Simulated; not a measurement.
# Co2O4H2, r2SCAN +U: a self-consistent calculation at fixed positions

Program: an electronic-structure code (development build), plane waves with its own PAW datasets. The cell is a known structure type with other elements put in, at an estimated volume. It was generated, and needn't be a real material.

## Input

Lengths are in Å, energies in eV and positions fractional. Keys for the starting density, mixing and convergence are left out.

```yaml
crystal:
  lattice:
    - [1.44294104, 2.49924878, 0.0]
    - [-2.88588207, 3.33232834, 4.43696018]
    - [1.44294104, 0.83307955, 4.43696018]
  atoms:
    - { symbol: Co, position: [0.0, 0.0, 0.0], spin: 3.0 }
    - { symbol: Co, position: [0.5, 0.5, 0.5], spin: -3.0 }
    - { symbol: O, position: [0.39235, 0.20255, 0.01275] }
    - { symbol: O, position: [0.89235, 0.70255, 0.51275] }
    - { symbol: O, position: [0.10765, 0.29745, 0.48725] }
    - { symbol: O, position: [0.60765, 0.79745, 0.98725] }
    - { symbol: H, position: [0.25, 0.25, 0.25] }
    - { symbol: H, position: [0.75, 0.75, 0.75] }
kpoints:
  mp_grid: { grid: [7, 4, 5], shift: [0.0, 0.5, 0.0] }
magnetization:
  spin_polarized: true
scf:
  occupations: { method: fermi_dirac }
hamiltonian:
  pseudopotentials: { kind: paw }
  xc: r2scan
  hubbard:
    projectors: all-electron-ortho-atomic
    sites: [{ species: Co, l: d, u: 5.28, j: 0.43 }]
basis:
  ecutwfc: 500
```

## Result

- Free energy: -12564.4586 eV per cell, -1570.5573 eV per atom (its zero depends on the PAW datasets)
- Energy extrapolated to zero smearing: -12564.4586 eV per cell
- Valence electrons: 60
- k-points at the start of the run: 70
- Spin: collinear, with every site's spin moment under 0.01 μB

Electrons near each atom are the smooth valence density's integral over a sphere (radii in Å: Co 1.39, O 0.95, H 0.66). The spheres may overlap, only waves up to 11 Å⁻¹ are summed, and the values aren't ionic charges.

| Atom | Electrons |
|---|---|
| Co 1 | 17.67 |
| Co 2 | 17.67 |
| O 3 | 5.82 |
| O 4 | 5.82 |
| O 5 | 5.82 |
| O 6 | 5.82 |
| H 7 | 0.72 |
| H 8 | 0.72 |

Long-wave Fourier components of the smooth valence density, as its integral over the cell times exp(-iG·r), in electrons:

| h k l | d, Å | Re | Im |
|---|---|---|---|
| 0 1 1 | 4.437 | 31.9 | 0.00 |
| 1 0 1 | 2.456 | 8.61 | 0.00 |
| 1 1 0 | 2.456 | 8.63 | 0.00 |
| 0 2 0 | 2.456 | 8.63 | 0.00 |
| 1 2 1 | 2.340 | 27.6 | 0.00 |
| 1 -1 0 | 2.340 | 27.6 | 0.00 |
| 0 1 -1 | 2.340 | 27.6 | 0.00 |
| 0 2 2 | 2.219 | 8.78 | 0.00 |
| 1 0 -1 | 1.998 | 10.9 | 0.00 |
| 1 1 2 | 1.998 | 10.8 | 0.00 |
| 0 3 1 | 1.998 | 10.9 | 0.00 |
| 0 0 2 | 1.822 | 27.4 | 0.00 |
| 1 3 2 | 1.822 | 27.4 | 0.00 |
| 1 -2 -1 | 1.822 | 27.4 | 0.00 |

This state isn't known to be the ground state.
